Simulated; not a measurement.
# Rh6CaAs3, a composed functional: a self-consistent calculation at fixed positions

Program: an electronic-structure code (development build), plane waves with its own PAW datasets. The cell is a crystal's, with a point defect. It was generated, and needn't be a real material.

## Input

Lengths are in Å, energies in eV and positions fractional. Keys for the starting density, mixing and convergence are left out.

```yaml
crystal:
  lattice:
    - [7.46341, 0.050312, -0.324964]
    - [-3.688134, 6.134623, 0.332399]
    - [-0.169454, 0.102311, 3.715858]
  atoms:
    - { symbol: Rh, position: [0.475502, 0.431243, 0.984435] }
    - { symbol: Rh, position: [0.93041, 0.475108, 0.979768] }
    - { symbol: Rh, position: [0.583506, 0.104508, 0.077531] }
    - { symbol: Ca, position: [0.007195, 0.987644, 0.006783] }
    - { symbol: As, position: [0.822621, 0.179656, 0.576068] }
    - { symbol: As, position: [0.372336, 0.152404, 0.455105] }
    - { symbol: As, position: [0.790532, 0.58035, 0.545121] }
    - { symbol: Rh, position: [0.205105, 0.81949, 0.432629] }
    - { symbol: Rh, position: [0.615768, 0.818464, 0.538221] }
    - { symbol: Rh, position: [0.170634, 0.40174, 0.5134] }
kpoints:
  mp_grid: { grid: [3, 3, 5], shift: [0.5, 0.5, 0.5] }
magnetization:
  spin_polarized: false
scf:
  occupations: { method: cold, width: 0.087 }
  lower_state_search: "off"
hamiltonian:
  pseudopotentials: { kind: paw }
  xc: { exchange: { slater: 0.34, pbe: 0.66 }, correlation: pbesol }
basis:
  ecutwfc: 420
```

## Result

- Free energy: -54375.3634 eV per cell, -5437.5363 eV per atom (its zero depends on the PAW datasets)
- Energy extrapolated to zero smearing: -54375.3629 eV per cell
- Valence electrons: 157
- k-points at the start of the run: 23
- Spin: not polarised

Electrons near each atom are the smooth valence density's integral over a sphere (radii in Å: Rh 1.40, Ca 1.40, As 1.40). The spheres may overlap, only waves up to 11 Å⁻¹ are summed, and the values aren't ionic charges.

| Atom | Electrons |
|---|---|
| Rh 1 | 16.22 |
| Rh 2 | 16.59 |
| Rh 3 | 16.51 |
| Ca 4 | 8.67 |
| As 5 | 14.88 |
| As 6 | 14.93 |
| As 7 | 14.48 |
| Rh 8 | 16.53 |
| Rh 9 | 16.27 |
| Rh 10 | 16.26 |

Long-wave Fourier components of the smooth valence density, as its integral over the cell times exp(-iG·r), in electrons:

| h k l | d, Å | Re | Im |
|---|---|---|---|
| 1 0 0 | 6.417 | -5.83 | 8.90 |
| 1 -1 0 | 6.318 | -14.3 | -7.51 |
| 0 1 0 | 6.152 | -6.17 | -15.1 |
| 2 -1 0 | 3.720 | -22.5 | -3.92 |
| 0 0 1 | 3.701 | -25.1 | 0.79 |
| 1 1 0 | 3.619 | -15.8 | 3.47 |
| 1 -2 0 | 3.565 | -14.9 | -1.97 |
| 1 -1 -1 | 3.350 | 11.4 | -17.6 |
| 1 0 -1 | 3.275 | 9.11 | 2.75 |
| 0 1 1 | 3.253 | -8.09 | -24.0 |
| 2 0 0 | 3.208 | -0.87 | -1.27 |
| 2 -2 0 | 3.159 | -4.46 | 2.65 |
| 1 0 1 | 3.141 | -15.7 | 15.7 |
| 0 1 -1 | 3.095 | -8.44 | -2.15 |

This state isn't known to be the ground state.
